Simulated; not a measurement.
# Cl4Bi2Ag2S2, Hartree-Fock: a self-consistent calculation at fixed positions

Program: an electronic-structure code (development build), plane waves with its own PAW datasets. The cell is strained, with displaced atoms. It was generated, and needn't be a real material.

## Input

Lengths are in Å, energies in eV and positions fractional. Keys for the starting density, mixing and convergence are left out.

```yaml
crystal:
  lattice:
    - [3.983048, -0.012108, 0.00188]
    - [2.012428, -6.895689, 0.007056]
    - [-0.004177, 0.007872, -8.9456]
  atoms:
    - { symbol: Cl, position: [0.314228, 0.3069, 0.435873] }
    - { symbol: Cl, position: [0.663154, 0.678838, 0.930913] }
    - { symbol: Cl, position: [0.644678, 0.699542, 0.570525] }
    - { symbol: Cl, position: [0.371198, 0.29212, 0.084171] }
    - { symbol: Bi, position: [0.285609, 0.43296, 0.739219] }
    - { symbol: Bi, position: [0.697981, 0.600612, 0.25306] }
    - { symbol: Ag, position: [0.941024, 0.999666, 0.483389] }
    - { symbol: Ag, position: [0.010935, 0.045743, 0.007177] }
    - { symbol: S, position: [0.912425, 0.171678, 0.76159] }
    - { symbol: S, position: [0.040858, 0.865364, 0.231715] }
kpoints:
  mp_grid: { grid: [3, 2, 1], shift: [0, 0, 0] }
magnetization:
  spin_polarized: false
scf:
  occupations: { method: gaussian, width: 0.0721 }
hamiltonian:
  pseudopotentials: { kind: paw }
  xc: hf
basis:
  ecutwfc: 420
```

## Result

The hybrid ran on the mesh above. Its free energy and density were then corrected to a 5×3×2 mesh, by adding the change that a PBE run showed between the two meshes.

- Free energy: -45628.8382 eV per cell, -4562.8838 eV per atom (its zero depends on the PAW datasets)
- Valence electrons: 108
- k-points at the start of the run: 4
- Spin: not polarised

Electrons near each atom are the smooth valence density's integral over a sphere (radii in Å: Cl 1.28, Bi 1.40, Ag 1.40, S 1.32). The spheres may overlap, only waves up to 11 Å⁻¹ are summed, and the values aren't ionic charges.

| Atom | Electrons |
|---|---|
| Cl 1 | 6.27 |
| Cl 2 | 6.26 |
| Cl 3 | 6.28 |
| Cl 4 | 6.30 |
| Bi 5 | 12.35 |
| Bi 6 | 12.34 |
| Ag 7 | 17.96 |
| Ag 8 | 18.15 |
| S 9 | 5.42 |
| S 10 | 5.45 |

Long-wave Fourier components of the smooth valence density, as its integral over the cell times exp(-iG·r), in electrons:

| h k l | d, Å | Re | Im |
|---|---|---|---|
| 0 0 1 | 8.946 | -0.33 | -2.97 |
| 0 1 0 | 6.889 | 9.72 | -3.63 |
| 0 1 -1 | 5.463 | -8.93 | 0.31 |
| 0 1 1 | 5.454 | 10.3 | -9.28 |
| 0 0 2 | 4.473 | 14.4 | -0.36 |
| 1 1 0 | 3.833 | 18.0 | 0.12 |
| 1 0 0 | 3.820 | 19.5 | 5.02 |
| 0 1 -2 | 3.755 | 36.9 | -6.83 |
| 0 1 2 | 3.748 | 35.6 | -3.16 |
| 1 1 -1 | 3.525 | 9.11 | -9.31 |
| 1 1 1 | 3.521 | -5.52 | -10.5 |
| 1 0 -1 | 3.514 | -7.85 | -2.98 |
| 1 0 1 | 3.513 | 9.96 | -5.68 |
| 0 2 0 | 3.445 | 18.9 | -9.60 |

This state isn't known to be the ground state.
